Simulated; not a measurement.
# Br4Be2, PBE: a self-consistent calculation at fixed positions

Program: an electronic-structure code (development build), plane waves with its own PAW datasets. The cell is strained, with displaced atoms. It was generated, and needn't be a real material.

## Input

Lengths are in Å, energies in eV and positions fractional. Keys for the starting density, mixing and convergence are left out.

```yaml
crystal:
  lattice:
    - [0.06961, 0.032793, 5.717615]
    - [5.653543, 0.00202, 0.069936]
    - [2.793853, 5.245721, -2.793061]
  atoms:
    - { symbol: Br, position: [0.116969, 0.086674, 0.267583] }
    - { symbol: Br, position: [0.916761, 0.914321, 0.753155] }
    - { symbol: Br, position: [0.408964, 0.340049, 0.791681] }
    - { symbol: Br, position: [0.61867, 0.691716, 0.22218] }
    - { symbol: Be, position: [0.226982, 0.002353, 0.962585] }
    - { symbol: Be, position: [0.757707, 0.971212, 0.01057] }
kpoints:
  mp_grid: { grid: [4, 4, 4], shift: [0.0, 0.5, 0.5] }
magnetization:
  spin_polarized: false
scf:
  occupations: { method: fermi_dirac }
  lower_state_search: "off"
hamiltonian:
  pseudopotentials: { kind: paw }
  xc: pbe
basis:
  ecutwfc: 420
```

## Result

- Free energy: -11323.6876 eV per cell, -1887.2813 eV per atom (its zero depends on the PAW datasets)
- Energy extrapolated to zero smearing: -11323.6876 eV per cell
- Valence electrons: 32
- k-points at the start of the run: 32
- Spin: not polarised

Electrons near each atom are the smooth valence density's integral over a sphere (radii in Å: Br 1.40, Be 1.31). The spheres may overlap, only waves up to 11 Å⁻¹ are summed, and the values aren't ionic charges.

| Atom | Electrons |
|---|---|
| Br 1 | 6.06 |
| Br 2 | 6.19 |
| Br 3 | 6.11 |
| Br 4 | 6.19 |
| Be 5 | 2.11 |
| Be 6 | 2.00 |

Long-wave Fourier components of the smooth valence density, as its integral over the cell times exp(-iG·r), in electrons:

| h k l | d, Å | Re | Im |
|---|---|---|---|
| 0 0 1 | 5.261 | 4.23 | 0.03 |
| 1 0 0 | 5.047 | 0.38 | -0.23 |
| 1 0 -1 | 4.998 | -2.36 | 0.19 |
| 0 1 1 | 4.980 | 4.40 | -0.46 |
| 0 1 0 | 4.978 | 6.41 | 0.51 |
| 1 1 0 | 4.069 | 1.73 | -0.07 |
| 1 -1 -1 | 3.971 | -1.50 | -0.13 |
| 1 1 1 | 3.232 | -12.1 | 2.58 |
| 1 1 -1 | 3.205 | 11.4 | -1.13 |
| 1 -1 0 | 3.181 | 12.1 | -0.58 |
| 1 -1 -2 | 3.158 | -12.7 | -0.75 |
| 1 0 1 | 3.005 | -0.82 | 0.39 |
| 0 1 2 | 2.981 | 0.49 | 0.11 |
| 0 1 -1 | 2.979 | -1.95 | 0.50 |

This state isn't known to be the ground state.
